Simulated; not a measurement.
# C2Cl6F6Si2, PBE: a self-consistent calculation at fixed positions

Program: an electronic-structure code (development build), plane waves with its own PAW datasets. The cell is strained, with displaced atoms. It was generated, and needn't be a real material.

## Input

Lengths are in Å, energies in eV and positions fractional. Keys for the starting density, mixing and convergence are left out.

```yaml
crystal:
  lattice:
    - [6.009585, 4.639899, -0.220166]
    - [5.888909, -4.490145, 0.008713]
    - [0.414912, 0.155524, -6.43232]
  atoms:
    - { symbol: C, position: [0.328506, 0.362071, 0.242511] }
    - { symbol: C, position: [0.651413, 0.639933, 0.763648] }
    - { symbol: Cl, position: [0.319789, 0.961695, 0.208031] }
    - { symbol: Cl, position: [0.043116, 0.686325, 0.805308] }
    - { symbol: Cl, position: [0.69567, 0.051884, 0.795293] }
    - { symbol: Cl, position: [0.912569, 0.307484, 0.227727] }
    - { symbol: F, position: [0.36247, 0.382129, 0.032643] }
    - { symbol: F, position: [0.633706, 0.651196, 0.988118] }
    - { symbol: Cl, position: [0.185228, 0.165361, 0.615855] }
    - { symbol: Cl, position: [0.837993, 0.842649, 0.391952] }
    - { symbol: Si, position: [0.19477, 0.198034, 0.325001] }
    - { symbol: Si, position: [0.818625, 0.798404, 0.66696] }
    - { symbol: F, position: [0.506071, 0.301777, 0.304686] }
    - { symbol: F, position: [0.718359, 0.472591, 0.712327] }
    - { symbol: F, position: [0.474629, 0.675774, 0.692867] }
    - { symbol: F, position: [0.2899, 0.506223, 0.315427] }
kpoints:
  mp_grid: { grid: [3, 3, 3], shift: [0.5, 0.0, 0.5] }
magnetization:
  spin_polarized: false
scf:
  occupations: { method: fermi_dirac }
  lower_state_search: "off"
hamiltonian:
  pseudopotentials: { kind: paw }
  xc: pbe
basis:
  ecutwfc: 420
```

## Result

- Free energy: -13102.6793 eV per cell, -818.9175 eV per atom (its zero depends on the PAW datasets)
- Energy extrapolated to zero smearing: -13102.6793 eV per cell
- Valence electrons: 100
- k-points at the start of the run: 14
- Spin: not polarised

Electrons near each atom are the smooth valence density's integral over a sphere (radii in Å: C 1.06, Cl 1.28, F 0.96, Si 1.40). The spheres may overlap, only waves up to 11 Å⁻¹ are summed, and the values aren't ionic charges.

| Atom | Electrons |
|---|---|
| C 1 | 6.58 |
| C 2 | 5.41 |
| Cl 3 | 6.39 |
| Cl 4 | 6.34 |
| Cl 5 | 6.31 |
| Cl 6 | 6.18 |
| F 7 | 6.85 |
| F 8 | 6.76 |
| Cl 9 | 6.41 |
| Cl 10 | 6.49 |
| Si 11 | 4.98 |
| Si 12 | 5.09 |
| F 13 | 6.83 |
| F 14 | 6.96 |
| F 15 | 6.78 |
| F 16 | 7.16 |

Long-wave Fourier components of the smooth valence density, as its integral over the cell times exp(-iG·r), in electrons:

| h k l | d, Å | Re | Im |
|---|---|---|---|
| 1 0 0 | 7.308 | -14.3 | 0.35 |
| 0 1 0 | 7.153 | -16.0 | -1.13 |
| 0 0 1 | 6.418 | -0.94 | -0.65 |
| 1 1 0 | 5.929 | -4.21 | 1.88 |
| 1 0 1 | 5.049 | -26.7 | 2.63 |
| 0 1 1 | 4.804 | -26.2 | 1.34 |
| 0 1 -1 | 4.750 | 14.1 | 2.53 |
| 1 0 -1 | 4.624 | 13.1 | 0.39 |
| 1 -1 0 | 4.560 | 24.0 | 0.14 |
| 1 1 1 | 4.543 | 12.1 | 0.17 |
| 1 1 -1 | 4.189 | -12.4 | -1.69 |
| 1 -1 1 | 3.804 | -0.14 | -0.48 |
| 2 1 0 | 3.656 | 2.57 | 2.39 |
| 2 0 0 | 3.654 | -10.4 | 4.89 |

This state isn't known to be the ground state.
